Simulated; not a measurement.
# Ce4Sb2, PBE: a self-consistent calculation at fixed positions

Program: an electronic-structure code (development build), plane waves with its own PAW datasets. The cell is strained, with displaced atoms. It was generated, and needn't be a real material.

## Input

Lengths are in Å, energies in eV and positions fractional. Keys for the starting density, mixing and convergence are left out.

```yaml
crystal:
  lattice:
    - [-0.000379, 4.634256, -0.011085]
    - [4.639434, -0.000379, 0.002453]
    - [2.314699, 2.338752, -9.158258]
  atoms:
    - { symbol: Ce, position: [0.523972, 0.003442, 0.994205] }
    - { symbol: Ce, position: [0.996013, 0.529791, 0.996045] }
    - { symbol: Ce, position: [0.183755, 0.147784, 0.647613] }
    - { symbol: Ce, position: [0.900484, 0.903629, 0.369354] }
    - { symbol: Sb, position: [0.424948, 0.371879, 0.303762] }
    - { symbol: Sb, position: [0.640411, 0.589991, 0.734902] }
kpoints:
  mp_grid: { grid: [4, 4, 2], shift: [0.5, 0.5, 0.0] }
magnetization:
  spin_polarized: true
scf:
  occupations: { method: fermi_dirac, width: 0.0104 }
hamiltonian:
  pseudopotentials: { kind: paw }
  xc: pbe
basis:
  ecutwfc: 420
```

## Result

- Free energy: -39275.0241 eV per cell, -6545.8373 eV per atom (its zero depends on the PAW datasets)
- Energy extrapolated to zero smearing: -39275.0207 eV per cell
- Valence electrons: 78
- k-points at the start of the run: 16
- Spin: collinear
- Total spin moment of the cell: about 5.1 μB

Electrons near each atom are the smooth valence density's integral over a sphere (radii in Å: Ce 1.40, Sb 1.40). The spheres may overlap, only waves up to 11 Å⁻¹ are summed, and the values aren't ionic charges. The spin moments are the program's own, from other spheres that don't overlap.

| Atom | Electrons | Spin moment, μB |
|---|---|---|
| Ce 1 | 9.45 | 0.84 |
| Ce 2 | 9.44 | 0.83 |
| Ce 3 | 9.29 | 1.16 |
| Ce 4 | 9.29 | 1.17 |
| Sb 5 | 13.20 | -0.04 |
| Sb 6 | 13.21 | -0.04 |

Long-wave Fourier components of the smooth valence density, as its integral over the cell times exp(-iG·r), in electrons:

| h k l | d, Å | Re | Im |
|---|---|---|---|
| 0 0 1 | 9.154 | 1.74 | 2.13 |
| 0 0 2 | 4.577 | -7.91 | 6.42 |
| 0 1 0 | 4.498 | -6.95 | -2.68 |
| 1 0 1 | 4.498 | -6.93 | 3.71 |
| 0 1 1 | 4.496 | -9.33 | 1.16 |
| 1 0 0 | 4.487 | -8.44 | 2.56 |
| 1 0 2 | 3.699 | 8.27 | -3.89 |
| 0 1 -1 | 3.695 | 3.92 | 6.19 |
| 0 1 2 | 3.691 | 10.6 | 1.37 |
| 1 0 -1 | 3.682 | 4.34 | 2.39 |
| 1 -1 0 | 3.279 | 18.3 | -7.62 |
| 1 1 1 | 3.279 | 14.3 | -6.11 |
| 1 -1 1 | 3.091 | -18.1 | 1.88 |
| 1 1 2 | 3.089 | -27.7 | 9.16 |

This state isn't known to be the ground state. An open f shell has many self-consistent states, and a run often ends in a higher one.
